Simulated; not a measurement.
# Ag2Cl8Au2, r2SCAN: a self-consistent calculation at fixed positions

Program: an electronic-structure code (development build), plane waves with its own PAW datasets. The cell is a known structure type with other elements put in, at an estimated volume. It was generated, and needn't be a real material.

## Input

Lengths are in Å, energies in eV and positions fractional. Keys for the starting density, mixing and convergence are left out.

```yaml
crystal:
  lattice:
    - [0.0, 6.937228, 0.0]
    - [6.937228, 0.0, 0.0]
    - [3.468614, 3.468614, -6.478809]
  atoms:
    - { symbol: Ag, position: [0.25, 0.25, 0.5] }
    - { symbol: Ag, position: [0.75, 0.75, 0.5] }
    - { symbol: Cl, position: [0.5478, 0.0478, 0.2392] }
    - { symbol: Cl, position: [0.0478, 0.213, 0.2392] }
    - { symbol: Cl, position: [0.213, 0.713, 0.2392] }
    - { symbol: Cl, position: [0.713, 0.5478, 0.2392] }
    - { symbol: Cl, position: [0.9522, 0.787, 0.7608] }
    - { symbol: Cl, position: [0.4522, 0.9522, 0.7608] }
    - { symbol: Cl, position: [0.287, 0.4522, 0.7608] }
    - { symbol: Cl, position: [0.787, 0.287, 0.7608] }
    - { symbol: Au, position: [0.5, 0.0, 0.0] }
    - { symbol: Au, position: [0.0, 0.5, 0.0] }
kpoints:
  mp_grid: { grid: [3, 3, 3], shift: [0.0, 0.0, 0.0] }
magnetization:
  spin_polarized: false
scf:
  occupations: { method: fermi_dirac, width: 0.0563 }
  lower_state_search: "off"
hamiltonian:
  pseudopotentials: { kind: paw }
  xc: r2scan
basis:
  ecutwfc: 500
```

## Result

- Free energy: -50208.5136 eV per cell, -4184.0428 eV per atom (its zero depends on the PAW datasets)
- Energy extrapolated to zero smearing: -50208.5136 eV per cell
- Valence electrons: 132
- k-points at the start of the run: 6
- Spin: not polarised

Electrons near each atom are the smooth valence density's integral over a sphere (radii in Å: Ag 1.40, Cl 1.28, Au 1.40). The spheres may overlap, only waves up to 11 Å⁻¹ are summed, and the values aren't ionic charges.

| Atom | Electrons |
|---|---|
| Ag 1 | 17.68 |
| Ag 2 | 17.68 |
| Cl 3 | 6.25 |
| Cl 4 | 6.25 |
| Cl 5 | 6.25 |
| Cl 6 | 6.25 |
| Cl 7 | 6.25 |
| Cl 8 | 6.25 |
| Cl 9 | 6.25 |
| Cl 10 | 6.25 |
| Au 11 | 18.11 |
| Au 12 | 18.11 |

Long-wave Fourier components of the smooth valence density, as its integral over the cell times exp(-iG·r), in electrons:

| h k l | d, Å | Re | Im |
|---|---|---|---|
| 0 0 1 | 6.479 | 2.67 | 0.00 |
| 1 1 1 | 4.905 | -9.57 | 0.00 |
| 1 -1 0 | 4.905 | -9.57 | 0.00 |
| 1 1 0 | 3.911 | -57.6 | 0.00 |
| 1 1 2 | 3.911 | -57.6 | 0.00 |
| 1 -1 1 | 3.911 | -57.6 | 0.00 |
| 1 -1 -1 | 3.911 | -57.6 | 0.00 |
| 0 2 1 | 3.469 | 36.8 | 0.00 |
| 2 0 1 | 3.469 | 36.8 | 0.00 |
| 0 0 2 | 3.239 | 20.8 | 0.00 |
| 0 2 0 | 3.058 | -3.47 | 0.00 |
| 0 2 2 | 3.058 | -3.47 | 0.00 |
| 2 0 0 | 3.058 | -3.47 | 0.00 |
| 2 0 2 | 3.058 | -3.47 | 0.00 |

This state isn't known to be the ground state.
